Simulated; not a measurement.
# Sb4Ce4Te4, r2SCAN: a self-consistent calculation at fixed positions

Program: an electronic-structure code (development build), plane waves with its own PAW datasets. The cell is a crystal's, with a point defect. It was generated, and needn't be a real material.

## Input

Lengths are in Å, energies in eV and positions fractional. Keys for the starting density, mixing and convergence are left out.

```yaml
crystal:
  lattice:
    - [19.268988, -0.400654, 0.046459]
    - [-0.091576, 4.316817, -0.093062]
    - [0.010653, -0.093362, 4.360709]
  atoms:
    - { symbol: Sb, position: [0.497498, 0.767208, 0.236676] }
    - { symbol: Sb, position: [1.1e-05, 0.20597, 0.730235] }
    - { symbol: Sb, position: [0.997767, 0.749884, 0.250303] }
    - { symbol: Sb, position: [0.496665, 0.232916, 0.78029] }
    - { symbol: Ce, position: [0.367242, 0.246605, 0.275575] }
    - { symbol: Te, position: [0.140806, 0.746667, 0.74493] }
    - { symbol: Ce, position: [0.856885, 0.264123, 0.214129] }
    - { symbol: Ce, position: [0.640469, 0.772746, 0.736625] }
    - { symbol: Te, position: [0.182807, 0.236054, 0.266396] }
    - { symbol: Ce, position: [0.306068, 0.730769, 0.746269] }
    - { symbol: Te, position: [0.690104, 0.269292, 0.230799] }
    - { symbol: Te, position: [0.818162, 0.776564, 0.730052] }
kpoints:
  mp_grid: { grid: [1, 4, 4], shift: [0.0, 0.0, 0.0] }
magnetization:
  spin_polarized: false
scf:
  occupations: { method: fermi_dirac, width: 0.0285 }
  lower_state_search: standard
hamiltonian:
  pseudopotentials: { kind: paw }
  xc: r2scan
basis:
  ecutwfc: 500
```

## Result

- Free energy: -80341.6928 eV per cell, -6695.1411 eV per atom (its zero depends on the PAW datasets)
- Energy extrapolated to zero smearing: -80341.6516 eV per cell
- Valence electrons: 172
- k-points at the start of the run: 10
- Spin: not polarised

Electrons near each atom are the smooth valence density's integral over a sphere (radii in Å: Sb 1.40, Ce 1.40, Te 1.40). The spheres may overlap, only waves up to 11 Å⁻¹ are summed, and the values aren't ionic charges.

| Atom | Electrons |
|---|---|
| Sb 1 | 13.14 |
| Sb 2 | 13.06 |
| Sb 3 | 13.08 |
| Sb 4 | 13.14 |
| Ce 5 | 9.44 |
| Te 6 | 14.02 |
| Ce 7 | 9.26 |
| Ce 8 | 9.23 |
| Te 9 | 13.99 |
| Ce 10 | 9.39 |
| Te 11 | 14.25 |
| Te 12 | 14.26 |

Long-wave Fourier components of the smooth valence density, as the integral over the cell of the density times exp(-iG·r), in electrons:

| h k l | d, Å | Re | Im |
|---|---|---|---|
| 1 0 0 | 19.256 | 5.19 | 0.63 |
| 2 0 0 | 9.628 | 8.80 | -5.85 |
| 3 0 0 | 6.419 | -10.8 | -5.66 |
| 4 0 0 | 4.814 | 12.3 | 10.1 |
| 0 0 1 | 4.358 | -0.35 | -0.05 |
| 0 1 0 | 4.311 | 6.51 | 0.22 |
| 1 0 1 | 4.253 | -3.91 | 8.81 |
| 1 0 -1 | 4.247 | -4.40 | -2.54 |
| 1 -1 0 | 4.245 | 1.53 | -5.34 |
| 1 1 0 | 4.170 | 1.33 | 6.67 |
| 2 -1 0 | 3.998 | 3.69 | -2.39 |
| 2 0 1 | 3.975 | 3.72 | 1.78 |
| 2 0 -1 | 3.965 | 1.02 | -1.60 |
| 2 1 0 | 3.875 | 5.87 | 2.64 |

This state isn't known to be the ground state. Spin polarisation was switched off, and a magnetic state may lie much lower.
